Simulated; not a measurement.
# O4Ho4Se2, r2SCAN: a self-consistent calculation at fixed positions

Program: an electronic-structure code (development build), plane waves with its own PAW datasets. The cell is strained, with displaced atoms. It was generated, and needn't be a real material.

## Input

Lengths are in Å, energies in eV and positions fractional. Keys for the starting density, mixing and convergence are left out.

```yaml
crystal:
  lattice:
    - [5.891749, 3.407584, 0.060025]
    - [-1.941581, 3.368898, 0.014967]
    - [0.04004, 0.053832, 6.980187]
  atoms:
    - { symbol: O, position: [0.17373, 0.485033, 0.618498] }
    - { symbol: O, position: [0.669083, 0.999756, 0.624283] }
    - { symbol: O, position: [0.33504, 0.980084, 0.379696] }
    - { symbol: O, position: [0.832365, 0.503998, 0.381012] }
    - { symbol: Ho, position: [0.166838, 0.502119, 0.288355] }
    - { symbol: Ho, position: [0.679762, 0.006352, 0.291126] }
    - { symbol: Ho, position: [0.336037, 0.005293, 0.710262] }
    - { symbol: Ho, position: [0.833574, 0.5008, 0.709048] }
    - { symbol: Se, position: [0.998373, 0.995739, 0.001584] }
    - { symbol: Se, position: [0.502128, 0.504165, 0.002224] }
kpoints:
  mp_grid: { grid: [3, 5, 3], shift: [0.0, 0.0, 0.0] }
magnetization:
  spin_polarized: false
scf:
  occupations: { method: fermi_dirac, width: 0.1473 }
  lower_state_search: standard
hamiltonian:
  pseudopotentials: { kind: paw }
  xc: r2scan
basis:
  ecutwfc: 500
```

## Result

- Free energy: -58563.1170 eV per cell, -5856.3117 eV per atom (its zero depends on the PAW datasets)
- Energy extrapolated to zero smearing: -58562.0253 eV per cell
- Valence electrons: 140
- k-points at the start of the run: 23
- Spin: not polarised

Electrons near each atom are the smooth valence density's integral over a sphere (radii in Å: O 0.95, Ho 1.40, Se 1.40). The spheres may overlap, only waves up to 11 Å⁻¹ are summed, and the values aren't ionic charges.

| Atom | Electrons |
|---|---|
| O 1 | 5.69 |
| O 2 | 5.70 |
| O 3 | 5.67 |
| O 4 | 5.71 |
| Ho 5 | 18.84 |
| Ho 6 | 18.85 |
| Ho 7 | 18.85 |
| Ho 8 | 18.84 |
| Se 9 | 15.14 |
| Se 10 | 15.12 |

Long-wave Fourier components of the smooth valence density, as its integral over the cell times exp(-iG·r), in electrons:

| h k l | d, Å | Re | Im |
|---|---|---|---|
| 0 0 1 | 6.979 | -5.89 | -0.30 |
| 1 0 0 | 6.805 | 0.85 | 1.16 |
| 1 0 1 | 4.916 | 0.29 | -1.61 |
| 1 0 -1 | 4.830 | -0.47 | 1.39 |
| 0 1 0 | 3.888 | -0.03 | 0.12 |
| 0 0 2 | 3.490 | -26.7 | -0.78 |
| 0 1 1 | 3.408 | 0.90 | 0.90 |
| 2 0 0 | 3.403 | -17.5 | 1.90 |
| 0 1 -1 | 3.386 | -0.81 | 0.35 |
| 1 1 0 | 3.378 | -14.1 | 0.98 |
| 1 -1 0 | 3.374 | -14.5 | 0.68 |
| 1 0 2 | 3.128 | -1.08 | 0.17 |
| 1 0 -2 | 3.083 | -0.09 | -0.63 |
| 2 0 1 | 3.080 | 2.55 | 0.77 |

This state isn't known to be the ground state.
